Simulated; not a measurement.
# Pt5AsAu, r2SCAN: a self-consistent calculation at fixed positions

Program: an electronic-structure code (development build), plane waves with its own PAW datasets. The cell is a known structure type with other elements put in, then strained and with its atoms displaced. It was generated, and needn't be a real material.

## Input

Lengths are in Å, energies in eV and positions fractional. Keys for the starting density, mixing and convergence are left out.

```yaml
crystal:
  lattice:
    - [3.95867, -0.074496, 0.036508]
    - [-0.074496, 4.050482, 0.076987]
    - [0.065867, 0.1389, 6.908883]
  atoms:
    - { symbol: Pt, position: [0.997982, 0.500093, 0.267382] }
    - { symbol: Pt, position: [0.501971, 0.98672, 0.282763] }
    - { symbol: Pt, position: [0.985092, 0.499047, 0.720467] }
    - { symbol: Pt, position: [0.500847, 0.000902, 0.727555] }
    - { symbol: Pt, position: [0.004113, 0.007785, 0.001454] }
    - { symbol: As, position: [0.997794, 0.007256, 0.500982] }
    - { symbol: Au, position: [0.514166, 0.501331, 0.007078] }
kpoints:
  mp_grid: { grid: [5, 5, 3], shift: [0.5, 0.5, 0.0] }
magnetization:
  spin_polarized: false
scf:
  occupations: { method: fermi_dirac }
  lower_state_search: "off"
hamiltonian:
  pseudopotentials: { kind: paw }
  xc: r2scan
basis:
  ecutwfc: 500
```

## Result

- Free energy: -80712.1841 eV per cell, -11530.3120 eV per atom (its zero depends on the PAW datasets)
- Energy extrapolated to zero smearing: -80712.1154 eV per cell
- Valence electrons: 124
- k-points at the start of the run: 38
- Spin: not polarised

Electrons near each atom are the smooth valence density's integral over a sphere (radii in Å: Pt 1.40, As 1.40, Au 1.40). The spheres may overlap, only waves up to 11 Å⁻¹ are summed, and the values aren't ionic charges.

| Atom | Electrons |
|---|---|
| Pt 1 | 17.15 |
| Pt 2 | 17.15 |
| Pt 3 | 17.11 |
| Pt 4 | 17.14 |
| Pt 5 | 17.14 |
| As 6 | 14.60 |
| Au 7 | 18.12 |

Long-wave Fourier components of the smooth valence density, as its integral over the cell times exp(-iG·r), in electrons:

| h k l | d, Å | Re | Im |
|---|---|---|---|
| 0 0 1 | 6.904 | 9.38 | -0.82 |
| 0 1 0 | 4.046 | 10.6 | -0.10 |
| 1 0 0 | 3.956 | 10.6 | 2.73 |
| 0 1 1 | 3.553 | -11.3 | 0.68 |
| 1 0 1 | 3.462 | -11.8 | 0.63 |
| 0 0 2 | 3.452 | -10.0 | -1.82 |
| 0 1 -1 | 3.432 | -13.4 | -1.02 |
| 1 0 -1 | 3.404 | -10.1 | 0.22 |
| 1 -1 0 | 2.884 | -10.3 | -0.14 |
| 1 1 0 | 2.777 | -9.82 | -3.85 |
| 0 1 2 | 2.679 | 8.42 | 1.80 |
| 1 -1 -1 | 2.674 | 15.5 | -0.69 |
| 1 -1 1 | 2.648 | 18.4 | -1.67 |
| 1 0 2 | 2.627 | 8.45 | -2.21 |

This state isn't known to be the ground state.
